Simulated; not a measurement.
# Co4Pu2, PBE +U: a self-consistent calculation at fixed positions

Program: an electronic-structure code (development build), plane waves with its own PAW datasets. The cell matches entry 1524238 of the Crystallography Open Database, at 1.044 times its volume per atom.

## Input

Lengths are in Å, energies in eV and positions fractional. Keys for the starting density, mixing and convergence are left out.

```yaml
crystal:
  lattice:
    - [0.0, 3.57220485, 3.57220485]
    - [3.57220485, 0.0, 3.57220485]
    - [3.57220485, 3.57220485, 0.0]
  atoms:
    - { symbol: Co, position: [0.625, 0.625, 0.625], spin: 3.0 }
    - { symbol: Co, position: [0.125, 0.625, 0.625], spin: -3.0 }
    - { symbol: Co, position: [0.625, 0.625, 0.125], spin: 3.0 }
    - { symbol: Co, position: [0.625, 0.125, 0.625], spin: -3.0 }
    - { symbol: Pu, position: [0.0, 0.0, 0.0], spin: 5.0 }
    - { symbol: Pu, position: [0.25, 0.25, 0.25], spin: -5.0 }
kpoints:
  mp_grid: { grid: [5, 5, 5], shift: [0.0, 0.0, 0.0] }
magnetization:
  spin_polarized: true
scf:
  occupations: { method: gaussian, width: 0.1218 }
hamiltonian:
  pseudopotentials: { kind: paw }
  xc: pbe
  hubbard:
    projectors: atomic
    sites:
      - { species: Co, l: d, u: 7.48, j: 0.66 }
      - { species: Pu, l: f, u: 3.24, j: 0.89 }
basis:
  ecutwfc: 420
```

## Result

- Free energy: -50635.6379 eV per cell, -8439.2730 eV per atom (its zero depends on the PAW datasets)
- Energy extrapolated to zero smearing: -50635.6281 eV per cell
- Valence electrons: 100
- k-points at the start of the run: 63 (the crystal's symmetry wasn't imposed)
- Spin: collinear
- Total spin moment of the cell: about 0.0 μB

Electrons near each atom are the smooth valence density's integral over a sphere (radii in Å: Co 1.39, Pu 1.40). The spheres may overlap, only waves up to 11 Å⁻¹ are summed, and the values aren't ionic charges. The spin moments are the program's own, from other spheres that don't overlap.

| Atom | Electrons | Spin moment, μB |
|---|---|---|
| Co 1 | 16.84 | 1.85 |
| Co 2 | 16.83 | -1.85 |
| Co 3 | 16.84 | 1.82 |
| Co 4 | 16.84 | -1.82 |
| Pu 5 | 13.60 | 0.00 |
| Pu 6 | 13.60 | 0.00 |

Long-wave Fourier components of the smooth valence density, as the integral over the cell of the density times exp(-iG·r), in electrons:

| h k l | d, Å | Re | Im |
|---|---|---|---|
| 0 0 1 | 4.125 | -9.85 | 9.85 |
| 0 1 0 | 4.125 | -9.85 | 9.85 |
| 1 0 0 | 4.125 | -9.85 | 9.85 |
| 1 1 1 | 4.125 | -9.85 | -9.85 |
| 0 1 -1 | 2.526 | 11.5 | 0.00 |
| 1 0 -1 | 2.526 | 11.5 | 0.00 |
| 1 1 2 | 2.526 | 11.5 | 0.00 |
| 1 2 1 | 2.526 | 11.5 | 0.00 |
| 1 -1 0 | 2.526 | 11.5 | 0.00 |
| 2 1 1 | 2.526 | 11.6 | 0.00 |
| 0 1 2 | 2.154 | 18.6 | 18.6 |
| 0 2 1 | 2.154 | 18.6 | 18.6 |
| 1 0 2 | 2.154 | 18.7 | 18.7 |
| 1 1 -1 | 2.154 | 18.7 | -18.7 |

A later search on this cell and these settings reached a state 8.1 meV per atom lower, so the state above isn't the ground state. An open f shell has many self-consistent states, and a run often ends in a higher one.
